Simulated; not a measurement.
# Ni2Er, PBE: a self-consistent calculation at fixed positions

Program: an electronic-structure code (development build), plane waves with its own PAW datasets. The cell is a known structure type with other elements put in, at an estimated volume. It was generated, and needn't be a real material.

## Input

Lengths are in Å, energies in eV and positions fractional. Keys for the starting density, mixing and convergence are left out.

```yaml
crystal:
  lattice:
    - [3.92647674, 0.0, 0.0]
    - [-1.96323837, 3.40043159, 0.0]
    - [0.0, 0.0, 3.71298084]
  atoms:
    - { symbol: Ni, position: [0.3333, 0.6667, 0.5] }
    - { symbol: Ni, position: [0.6666, 0.3333, 0.5] }
    - { symbol: Er, position: [0.0, 0.0, 0.0] }
kpoints:
  mp_grid: { grid: [5, 5, 5], shift: [0.0, 0.0, 0.0] }
magnetization:
  spin_polarized: true
scf:
  occupations: { method: gaussian, width: 0.0734 }
hamiltonian:
  pseudopotentials: { kind: paw }
  xc: pbe
basis:
  ecutwfc: 420
```

## Result

- Free energy: -23767.5745 eV per cell, -7922.5248 eV per atom (its zero depends on the PAW datasets)
- Energy extrapolated to zero smearing: -23767.5639 eV per cell
- Valence electrons: 58
- k-points at the start of the run: 63 (the crystal's symmetry wasn't imposed)
- Spin: collinear
- Total spin moment of the cell: about 2.5 μB

Electrons near each atom are the smooth valence density's integral over a sphere (radii in Å: Ni 1.38, Er 1.40). The spheres may overlap, only waves up to 11 Å⁻¹ are summed, and the values aren't ionic charges. The spin moments are the program's own, from other spheres that don't overlap.

| Atom | Electrons | Spin moment, μB |
|---|---|---|
| Ni 1 | 17.89 | -0.06 |
| Ni 2 | 17.89 | -0.06 |
| Er 3 | 19.93 | 2.65 |

Long-wave Fourier components of the smooth valence density, as its integral over the cell times exp(-iG·r), in electrons:

| h k l | d, Å | Re | Im |
|---|---|---|---|
| 0 0 1 | 3.713 | -13.4 | 0.00 |
| 0 1 0 | 3.400 | 1.20 | 0.00 |
| 1 0 0 | 3.400 | 1.19 | 0.00 |
| 1 -1 0 | 3.400 | 1.19 | 0.00 |
| 0 1 1 | 2.508 | 25.0 | 0.00 |
| 0 1 -1 | 2.508 | 25.0 | 0.00 |
| 1 0 1 | 2.508 | 25.0 | 0.00 |
| 1 0 -1 | 2.508 | 25.0 | 0.00 |
| 1 -1 1 | 2.508 | 25.0 | 0.00 |
| 1 -1 -1 | 2.508 | 25.0 | 0.00 |
| 1 1 0 | 1.963 | 30.6 | 0.01 |
| 1 -2 0 | 1.963 | 30.6 | 0.01 |
| 2 -1 0 | 1.963 | 30.6 | 0.01 |
| 0 0 2 | 1.857 | 28.8 | 0.00 |

This state isn't known to be the ground state. An open f shell has many self-consistent states, and a run often ends in a higher one.
